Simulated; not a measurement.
# YbH2, PBE: a self-consistent calculation at fixed positions

Program: an electronic-structure code (development build), plane waves with its own PAW datasets. The cell is a known structure type with other elements put in, then strained and with its atoms displaced. It was generated, and needn't be a real material.

## Input

Lengths are in Å, energies in eV and positions fractional. Keys for the starting density, mixing and convergence are left out.

```yaml
crystal:
  lattice:
    - [0.15465, 2.437108, 2.503202]
    - [2.491832, 0.109376, 2.548476]
    - [2.5241, 2.51465, 0.077108]
  atoms:
    - { symbol: Yb, position: [0.025186, 0.959408, 0.016131] }
    - { symbol: H, position: [0.207719, 0.257111, 0.299096] }
    - { symbol: H, position: [0.781645, 0.736408, 0.750285] }
kpoints:
  mp_grid: { grid: [7, 6, 6], shift: [0.0, 0.0, 0.0] }
magnetization:
  spin_polarized: false
scf:
  occupations: { method: fermi_dirac }
  lower_state_search: "off"
hamiltonian:
  pseudopotentials: { kind: paw }
  xc: pbe
basis:
  ecutwfc: 420
```

## Result

- Free energy: -13828.0427 eV per cell, -4609.3476 eV per atom (its zero depends on the PAW datasets)
- Energy extrapolated to zero smearing: -13827.9909 eV per cell
- Valence electrons: 26
- k-points at the start of the run: 128
- Spin: not polarised

Electrons near each atom are the smooth valence density's integral over a sphere (radii in Å: Yb 1.40, H 0.66). The spheres may overlap, only waves up to 11 Å⁻¹ are summed, and the values aren't ionic charges.

| Atom | Electrons |
|---|---|
| Yb 1 | 22.29 |
| H 2 | 0.74 |
| H 3 | 0.74 |

Long-wave Fourier components of the smooth valence density, as its integral over the cell times exp(-iG·r), in electrons:

| h k l | d, Å | Re | Im |
|---|---|---|---|
| 1 1 1 | 2.956 | 16.3 | -0.08 |
| 0 0 1 | 2.837 | 15.6 | -1.58 |
| 0 1 0 | 2.782 | 15.1 | 3.94 |
| 1 0 0 | 2.715 | 15.6 | -2.42 |
| 1 1 0 | 2.485 | 13.1 | 1.33 |
| 0 1 1 | 2.423 | 12.8 | 2.35 |
| 1 0 1 | 2.416 | 12.4 | -3.48 |
| 1 1 2 | 1.780 | 11.1 | -1.31 |
| 1 2 1 | 1.779 | 10.9 | 2.50 |
| 2 1 1 | 1.741 | 10.7 | -1.69 |
| 0 1 -1 | 1.723 | 10.1 | 3.59 |
| 1 0 -1 | 1.694 | 10.3 | -0.42 |
| 1 -1 0 | 1.649 | 9.19 | -3.72 |
| 2 2 1 | 1.528 | 8.24 | 0.75 |

This state isn't known to be the ground state.
